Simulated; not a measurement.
# Mg2Si2Ce, PBE with spin-orbit coupling: a self-consistent calculation at fixed positions

Program: an electronic-structure code (development build), plane waves with its own PAW datasets. The cell is strained, with displaced atoms. It was generated, and needn't be a real material.

## Input

Lengths are in Å, energies in eV and positions fractional. Keys for the starting density, mixing and convergence are left out.

```yaml
crystal:
  lattice:
    - [4.296761, -0.092465, -0.033117]
    - [-0.092465, 4.090119, 0.058954]
    - [-0.044922, 0.079969, 5.925177]
  atoms:
    - { symbol: Mg, position: [0.914919, 0.527618, 0.488221] }
    - { symbol: Mg, position: [0.511077, 0.881176, 0.4958] }
    - { symbol: Si, position: [0.518822, 0.473689, 0.29498] }
    - { symbol: Si, position: [0.520989, 0.456125, 0.765817] }
    - { symbol: Ce, position: [0.975984, 0.031521, 0.995933] }
kpoints:
  mp_grid: { grid: [4, 5, 3], shift: [0.5, 0.5, 0.5] }
magnetization:
  noncollinear: true
  spin_orbit: true
scf:
  occupations: { method: fermi_dirac }
hamiltonian:
  pseudopotentials: { kind: paw_fr }
  xc: pbe
basis:
  ecutwfc: 420
```

## Result

- Free energy: -11697.8920 eV per cell, -2339.5784 eV per atom (its zero depends on the PAW datasets)
- Energy extrapolated to zero smearing: -11697.7696 eV per cell
- Valence electrons: 40
- k-points at the start of the run: 30
- Spin: spinor wavefunctions, with every site's spin moment under 0.01 μB

Electrons near each atom are the smooth valence density's integral over a sphere (radii in Å: Mg 1.40, Si 1.40, Ce 1.40). The spheres may overlap, only waves up to 11 Å⁻¹ are summed, and the values aren't ionic charges.

| Atom | Electrons |
|---|---|
| Mg 1 | 9.61 |
| Mg 2 | 9.66 |
| Si 3 | 3.65 |
| Si 4 | 3.38 |
| Ce 5 | 9.26 |

Long-wave Fourier components of the smooth valence density, as its integral over the cell times exp(-iG·r), in electrons:

| h k l | d, Å | Re | Im |
|---|---|---|---|
| 0 0 1 | 5.923 | -9.25 | -0.56 |
| 1 0 0 | 4.293 | 1.52 | 6.50 |
| 0 1 0 | 4.086 | 0.59 | 4.61 |
| 1 0 -1 | 3.500 | 6.81 | -3.44 |
| 1 0 1 | 3.453 | 7.21 | -3.78 |
| 0 1 1 | 3.407 | 8.08 | -6.99 |
| 0 1 -1 | 3.321 | 6.95 | -7.96 |
| 1 -1 0 | 3.027 | -3.82 | 1.38 |
| 0 0 2 | 2.962 | 16.4 | 2.57 |
| 1 1 0 | 2.897 | -5.79 | -7.00 |
| 1 -1 -1 | 2.729 | 13.2 | 0.23 |
| 1 -1 1 | 2.663 | 12.7 | 1.26 |
| 1 1 1 | 2.613 | 14.3 | 7.15 |
| 1 1 -1 | 2.592 | 14.9 | 5.77 |

A later search on this cell and these settings reached a state 1.4 meV per atom lower, so the state above isn't the ground state. An open f shell has many self-consistent states, and a run often ends in a higher one.
